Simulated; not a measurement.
# Lu2Sr2Cu2S6, PBE: a self-consistent calculation at fixed positions

Program: an electronic-structure code (development build), plane waves with its own PAW datasets. The cell is strained, with displaced atoms. It was generated, and needn't be a real material.

## Input

Lengths are in Å, energies in eV and positions fractional. Keys for the starting density, mixing and convergence are left out.

```yaml
crystal:
  lattice:
    - [4.010596, -0.010105, -0.041022]
    - [2.022027, -6.571716, -0.062151]
    - [0.105104, -0.06444, -10.352326]
  atoms:
    - { symbol: Lu, position: [0.936353, 0.994385, 0.987333] }
    - { symbol: Lu, position: [0.053234, 0.980769, 0.493683] }
    - { symbol: Sr, position: [0.728485, 0.493556, 0.733169] }
    - { symbol: Sr, position: [0.306168, 0.474694, 0.236626] }
    - { symbol: Cu, position: [0.471009, 0.096909, 0.757673] }
    - { symbol: Cu, position: [0.434976, 0.948562, 0.21299] }
    - { symbol: S, position: [0.403517, 0.267766, 0.94072] }
    - { symbol: S, position: [0.655847, 0.757709, 0.441108] }
    - { symbol: S, position: [0.69182, 0.696078, 0.086651] }
    - { symbol: S, position: [0.374487, 0.268939, 0.573539] }
    - { symbol: S, position: [0.117143, 0.87972, 0.767258] }
    - { symbol: S, position: [0.918768, 0.130216, 0.243015] }
kpoints:
  mp_grid: { grid: [5, 3, 2], shift: [0.5, 0.5, 0.5] }
magnetization:
  spin_polarized: false
scf:
  occupations: { method: fermi_dirac }
  lower_state_search: "off"
hamiltonian:
  pseudopotentials: { kind: paw }
  xc: pbe
basis:
  ecutwfc: 420
```

## Result

- Free energy: -55234.3732 eV per cell, -4602.8644 eV per atom (its zero depends on the PAW datasets)
- Energy extrapolated to zero smearing: -55234.3731 eV per cell
- Valence electrons: 144
- k-points at the start of the run: 15
- Spin: not polarised

Electrons near each atom are the smooth valence density's integral over a sphere (radii in Å: Lu 1.40, Sr 1.40, Cu 1.40, S 1.32). The spheres may overlap, only waves up to 11 Å⁻¹ are summed, and the values aren't ionic charges.

| Atom | Electrons |
|---|---|
| Lu 1 | 22.98 |
| Lu 2 | 22.83 |
| Sr 3 | 7.98 |
| Sr 4 | 8.00 |
| Cu 5 | 18.87 |
| Cu 6 | 18.88 |
| S 7 | 5.48 |
| S 8 | 5.41 |
| S 9 | 5.45 |
| S 10 | 5.43 |
| S 11 | 5.48 |
| S 12 | 5.55 |

Long-wave Fourier components of the smooth valence density, as its integral over the cell times exp(-iG·r), in electrons:

| h k l | d, Å | Re | Im |
|---|---|---|---|
| 0 0 1 | 10.350 | 5.55 | 0.98 |
| 0 1 0 | 6.566 | 65.0 | -3.08 |
| 0 1 1 | 5.576 | 19.4 | -2.17 |
| 0 1 -1 | 5.513 | -12.0 | -1.19 |
| 0 0 2 | 5.175 | -1.40 | -4.71 |
| 0 1 2 | 4.089 | 19.7 | 11.9 |
| 0 1 -2 | 4.040 | 15.5 | 5.36 |
| 1 1 0 | 3.840 | 9.38 | 0.82 |
| 1 0 0 | 3.830 | -0.27 | -6.53 |
| 1 1 1 | 3.628 | -15.1 | 9.78 |
| 1 0 1 | 3.611 | -10.0 | 10.3 |
| 1 1 -1 | 3.574 | 8.63 | 12.3 |
| 1 0 -1 | 3.574 | 2.26 | 12.0 |
| 0 0 3 | 3.450 | -14.6 | -1.03 |

This state isn't known to be the ground state.
